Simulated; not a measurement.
# O2MnNa, a composed functional: a self-consistent calculation at fixed positions

Program: an electronic-structure code (development build), plane waves with its own PAW datasets. The cell is a known structure type with other elements put in, at an estimated volume. It was generated, and needn't be a real material.

## Input

Lengths are in Å, energies in eV and positions fractional. Keys for the starting density, mixing and convergence are left out.

```yaml
crystal:
  lattice:
    - [0.0, 2.926078, 0.0]
    - [2.726573, -1.463039, 0.0]
    - [-0.723683, 1.463039, -5.356974]
  atoms:
    - { symbol: O, position: [0.278, 0.761, 0.205] }
    - { symbol: O, position: [0.722, 0.239, 0.795] }
    - { symbol: Mn, position: [0.0, 0.0, 0.0], spin: 4.5 }
    - { symbol: Na, position: [0.5, 0.5, 0.5] }
kpoints:
  mp_grid: { grid: [7, 7, 4], shift: [0, 0, 0] }
magnetization:
  spin_polarized: true
scf:
  occupations: { method: fermi_dirac }
hamiltonian:
  pseudopotentials: { kind: paw }
  xc: { exchange: pbe, correlation: pbe, exx: { coeff: 0.228 } }
basis:
  ecutwfc: 420
```

## Result

- Free energy: -6521.8311 eV per cell, -1630.4578 eV per atom (its zero depends on the PAW datasets)
- Energy extrapolated to zero smearing: -6521.8311 eV per cell
- Valence electrons: 36
- k-points at the start of the run: 99
- Spin: collinear
- Total spin moment of the cell: about 4.0 μB

Electrons near each atom are the smooth valence density's integral over a sphere (radii in Å: O 0.95, Mn 1.40, Na 1.40). The spheres may overlap, only waves up to 11 Å⁻¹ are summed, and the values aren't ionic charges. The spin moments are the program's own, from other spheres that don't overlap.

| Atom | Electrons | Spin moment, μB |
|---|---|---|
| O 1 | 5.73 | 0.06 |
| O 2 | 5.73 | 0.06 |
| Mn 3 | 14.72 | 3.42 |
| Na 4 | 8.53 | 0.00 |

Long-wave Fourier components of the smooth valence density, as its integral over the cell times exp(-iG·r), in electrons:

| h k l | d, Å | Re | Im |
|---|---|---|---|
| 0 0 1 | 5.357 | 8.10 | 0.00 |
| 0 1 0 | 2.702 | 3.75 | 0.00 |
| 0 0 2 | 2.679 | 8.77 | 0.00 |
| 0 1 -1 | 2.554 | 7.87 | 0.00 |
| 1 0 0 | 2.539 | 1.57 | 0.00 |
| 1 -1 1 | 2.539 | 1.57 | 0.00 |
| 1 0 1 | 2.466 | 7.34 | 0.00 |
| 1 -1 0 | 2.466 | 7.34 | 0.00 |
| 0 1 1 | 2.292 | 21.3 | 0.00 |
| 1 0 -1 | 2.154 | 19.7 | 0.00 |
| 1 -1 2 | 2.154 | 19.7 | 0.00 |
| 0 1 -2 | 2.044 | -1.42 | 0.00 |
| 1 0 2 | 2.027 | -0.12 | 0.00 |
| 1 -1 -1 | 2.027 | -0.12 | 0.00 |

This state isn't known to be the ground state.
